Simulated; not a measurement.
# Be2O2, r2SCAN0: a self-consistent calculation at fixed positions

Program: an electronic-structure code (development build), plane waves with its own PAW datasets. The cell is strained, with displaced atoms. It was generated, and needn't be a real material.

## Input

Lengths are in Å, energies in eV and positions fractional. Keys for the starting density, mixing and convergence are left out.

```yaml
crystal:
  lattice:
    - [2.623029, 0.007527, -0.006423]
    - [-1.304996, 2.218988, -0.033293]
    - [-0.010427, -0.068431, 4.203561]
  atoms:
    - { symbol: Be, position: [0.299436, 0.675904, 0.953943] }
    - { symbol: Be, position: [0.680525, 0.38598, 0.471827] }
    - { symbol: O, position: [0.299839, 0.643428, 0.396648] }
    - { symbol: O, position: [0.672525, 0.338445, 0.897685] }
kpoints:
  mp_grid: { grid: [5, 5, 3], shift: [0, 0, 0] }
magnetization:
  spin_polarized: false
scf:
  occupations: { method: fermi_dirac }
hamiltonian:
  pseudopotentials: { kind: paw }
  xc: r2scan0
basis:
  ecutwfc: 500
```

## Result

The hybrid ran on the mesh above. Its free energy and density were then corrected to a 8×8×4 mesh, by adding the change that an r2SCAN run showed between the two meshes.

- Free energy: -1328.8515 eV per cell, -332.2129 eV per atom (its zero depends on the PAW datasets)
- Valence electrons: 16
- k-points at the start of the run: 38
- Spin: not polarised

Electrons near each atom are the smooth valence density's integral over a sphere (radii in Å: Be 1.31, O 0.95). The spheres may overlap, only waves up to 11 Å⁻¹ are summed, and the values aren't ionic charges.

| Atom | Electrons |
|---|---|
| Be 1 | 5.62 |
| Be 2 | 5.56 |
| O 3 | 6.10 |
| O 4 | 6.12 |

Long-wave Fourier components of the smooth valence density, as the integral over the cell of the density times exp(-iG·r), in electrons:

| h k l | d, Å | Re | Im |
|---|---|---|---|
| 0 0 1 | 4.202 | -0.02 | 0.07 |
| 1 0 0 | 2.264 | -2.98 | -0.25 |
| 1 -1 0 | 2.253 | -4.10 | -0.16 |
| 0 1 0 | 2.222 | -4.39 | -0.21 |
| 0 0 2 | 2.101 | 2.17 | 6.65 |
| 1 0 -1 | 2.011 | 3.07 | 4.77 |
| 1 -1 1 | 1.996 | 3.22 | -4.02 |
| 0 1 -1 | 1.991 | -2.76 | -4.11 |
| 1 0 1 | 1.976 | -3.76 | 4.08 |
| 1 -1 -1 | 1.976 | -3.06 | -4.10 |
| 0 1 1 | 1.938 | 3.19 | -3.61 |
| 1 0 -2 | 1.556 | -0.56 | 1.46 |
| 0 1 -2 | 1.552 | -0.79 | 2.18 |
| 1 -1 2 | 1.546 | -0.54 | -2.07 |

This state isn't known to be the ground state.
